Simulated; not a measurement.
# MgSe, PBE: a self-consistent calculation at fixed positions

Program: an electronic-structure code (development build), plane waves with its own PAW datasets. The cell is a known structure type with other elements put in, then strained and with its atoms displaced. It was generated, and needn't be a real material.

## Input

Lengths are in Å, energies in eV and positions fractional. Keys for the starting density, mixing and convergence are left out.

```yaml
crystal:
  lattice:
    - [0.027914, 2.706215, 2.630426]
    - [2.681444, -0.034645, 2.692984]
    - [2.709591, 2.796921, -0.062792]
  atoms:
    - { symbol: Mg, position: [0.973742, 0.001206, 0.017093] }
    - { symbol: Se, position: [0.47818, 0.517911, 0.483651] }
kpoints:
  mp_grid: { grid: [6, 6, 6], shift: [0.0, 0.5, 0.5] }
magnetization:
  spin_polarized: false
scf:
  occupations: { method: fermi_dirac }
  lower_state_search: "off"
hamiltonian:
  pseudopotentials: { kind: paw }
  xc: pbe
basis:
  ecutwfc: 420
```

## Result

- Free energy: -7395.3145 eV per cell, -3697.6572 eV per atom (its zero depends on the PAW datasets)
- Energy extrapolated to zero smearing: -7395.3145 eV per cell
- Valence electrons: 26
- k-points at the start of the run: 108
- Spin: not polarised

Electrons near each atom are the smooth valence density's integral over a sphere (radii in Å: Mg 1.40, Se 1.40). The spheres may overlap, only waves up to 11 Å⁻¹ are summed, and the values aren't ionic charges.

| Atom | Electrons |
|---|---|
| Mg 1 | 8.95 |
| Se 2 | 15.23 |

Long-wave Fourier components of the smooth valence density, as its integral over the cell times exp(-iG·r), in electrons:

| h k l | d, Å | Re | Im |
|---|---|---|---|
| 0 0 1 | 3.202 | -4.17 | -1.98 |
| 0 1 0 | 3.159 | -4.05 | 1.23 |
| 1 1 1 | 3.107 | -3.97 | -1.07 |
| 1 0 0 | 3.064 | -3.97 | -0.34 |
| 1 0 1 | 2.766 | 16.8 | 2.84 |
| 1 1 0 | 2.691 | 16.7 | 1.31 |
| 0 1 1 | 2.681 | 16.7 | -0.87 |
| 0 1 -1 | 1.975 | 13.2 | -1.06 |
| 1 1 2 | 1.945 | 13.0 | 1.39 |
| 1 -1 0 | 1.906 | 12.6 | 2.78 |
| 1 2 1 | 1.900 | 12.9 | 0.34 |
| 1 0 -1 | 1.899 | 12.7 | 1.75 |
| 2 1 1 | 1.886 | 12.4 | 3.08 |
| 1 0 2 | 1.690 | -0.94 | -2.43 |

This state isn't known to be the ground state.
